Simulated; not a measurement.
# Rh2Fe2, r2SCAN: a self-consistent calculation at fixed positions

Program: an electronic-structure code (development build), plane waves with its own PAW datasets. The cell is strained, with displaced atoms. It was generated, and needn't be a real material.

## Input

Lengths are in Å, energies in eV and positions fractional. Keys for the starting density, mixing and convergence are left out.

```yaml
crystal:
  lattice:
    - [3.027543, 0.001706, -3.043047]
    - [0.008379, 3.076358, 0.006672]
    - [3.065196, 0.015051, 3.0807]
  atoms:
    - { symbol: Rh, position: [0.986992, 0.473736, 0.487568], spin: 1.0 }
    - { symbol: Rh, position: [0.520161, 0.495195, 0.015513], spin: 1.0 }
    - { symbol: Fe, position: [0.010749, 0.968032, 0.035006], spin: 4.0 }
    - { symbol: Fe, position: [0.485711, 0.046071, 0.509651], spin: 4.0 }
kpoints:
  mp_grid: { grid: [4, 6, 4], shift: [0.0, 0.5, 0.5] }
magnetization:
  spin_polarized: true
scf:
  occupations: { method: cold, width: 0.064 }
hamiltonian:
  pseudopotentials: { kind: paw }
  xc: r2scan
basis:
  ecutwfc: 500
```

## Result

- Free energy: -21802.8611 eV per cell, -5450.7153 eV per atom (its zero depends on the PAW datasets)
- Energy extrapolated to zero smearing: -21802.8605 eV per cell
- Valence electrons: 66
- k-points at the start of the run: 48
- Spin: collinear
- Total spin moment of the cell: about 8.9 μB

Electrons near each atom are the smooth valence density's integral over a sphere (radii in Å: Rh 1.40, Fe 1.40). The spheres may overlap, only waves up to 11 Å⁻¹ are summed, and the values aren't ionic charges. The spin moments are the program's own, from other spheres that don't overlap.

| Atom | Electrons | Spin moment, μB |
|---|---|---|
| Rh 1 | 16.33 | 1.10 |
| Rh 2 | 16.29 | 1.10 |
| Fe 3 | 15.51 | 3.46 |
| Fe 4 | 15.49 | 3.45 |

Long-wave Fourier components of the smooth valence density, as the integral over the cell of the density times exp(-iG·r), in electrons:

| h k l | d, Å | Re | Im |
|---|---|---|---|
| 0 0 1 | 4.346 | -0.33 | -4.49 |
| 1 0 0 | 4.293 | 0.08 | 0.70 |
| 0 1 0 | 3.076 | 0.56 | -3.14 |
| 1 0 -1 | 3.062 | 0.90 | 3.77 |
| 1 0 1 | 3.046 | 1.12 | -2.24 |
| 0 1 1 | 2.519 | 0.36 | 6.09 |
| 0 1 -1 | 2.503 | -0.58 | 6.08 |
| 1 1 0 | 2.501 | 0.34 | 0.31 |
| 1 -1 0 | 2.499 | 0.28 | -7.06 |
| 1 -1 -1 | 2.175 | 32.0 | 1.75 |
| 0 0 2 | 2.173 | 31.8 | -5.21 |
| 1 1 1 | 2.170 | 32.1 | -2.15 |
| 1 1 -1 | 2.165 | 32.1 | 3.12 |
| 1 -1 1 | 2.159 | 31.0 | -3.30 |

This state isn't known to be the ground state.
